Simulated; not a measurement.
# Os2As4, revPBE: a self-consistent calculation at fixed positions

Program: an electronic-structure code (development build), plane waves with its own PAW datasets. The cell is strained, with displaced atoms. It was generated, and needn't be a real material.

## Input

Lengths are in Å, energies in eV and positions fractional. Keys for the starting density, mixing and convergence are left out.

```yaml
crystal:
  lattice:
    - [5.529528, 0.002503, -0.015639]
    - [0.002863, 6.342112, -0.029548]
    - [-0.008707, -0.014381, 3.108062]
  atoms:
    - { symbol: Os, position: [0.011521, 0.972772, 0.993967] }
    - { symbol: Os, position: [0.498356, 0.49253, 0.515156] }
    - { symbol: As, position: [0.181036, 0.345377, 0.010945] }
    - { symbol: As, position: [0.83061, 0.615471, 0.039331] }
    - { symbol: As, position: [0.710796, 0.165488, 0.525279] }
    - { symbol: As, position: [0.381682, 0.880194, 0.466384] }
kpoints:
  mp_grid: { grid: [3, 3, 6], shift: [0.5, 0.5, 0.5] }
magnetization:
  spin_polarized: false
scf:
  occupations: { method: fermi_dirac }
  lower_state_search: "off"
hamiltonian:
  pseudopotentials: { kind: paw }
  xc: revpbe
basis:
  ecutwfc: 420
```

## Result

- Free energy: -42229.3052 eV per cell, -7038.2175 eV per atom (its zero depends on the PAW datasets)
- Energy extrapolated to zero smearing: -42229.2965 eV per cell
- Valence electrons: 92
- k-points at the start of the run: 27
- Spin: not polarised

Electrons near each atom are the smooth valence density's integral over a sphere (radii in Å: Os 1.40, As 1.40). The spheres may overlap, only waves up to 11 Å⁻¹ are summed, and the values aren't ionic charges.

| Atom | Electrons |
|---|---|
| Os 1 | 14.85 |
| Os 2 | 15.03 |
| As 3 | 14.21 |
| As 4 | 14.23 |
| As 5 | 14.25 |
| As 6 | 14.10 |

Long-wave Fourier components of the smooth valence density, as the integral over the cell of the density times exp(-iG·r), in electrons:

| h k l | d, Å | Re | Im |
|---|---|---|---|
| 0 1 0 | 6.342 | -1.19 | -2.83 |
| 1 0 0 | 5.529 | -1.01 | 2.25 |
| 1 1 0 | 4.170 | 8.09 | -3.63 |
| 1 -1 0 | 4.166 | 8.55 | -1.23 |
| 0 2 0 | 3.171 | 11.6 | 4.74 |
| 0 0 1 | 3.108 | 0.06 | -2.48 |
| 0 1 -1 | 2.801 | -10.8 | 0.90 |
| 0 1 1 | 2.781 | -3.56 | 2.76 |
| 2 0 0 | 2.765 | -2.26 | 4.70 |
| 1 2 0 | 2.752 | 29.9 | -5.22 |
| 1 -2 0 | 2.750 | -31.2 | 2.45 |
| 1 0 -1 | 2.716 | 34.9 | -3.04 |
| 1 0 1 | 2.703 | 32.2 | -4.56 |
| 2 1 0 | 2.535 | -16.9 | 11.1 |

This state isn't known to be the ground state.
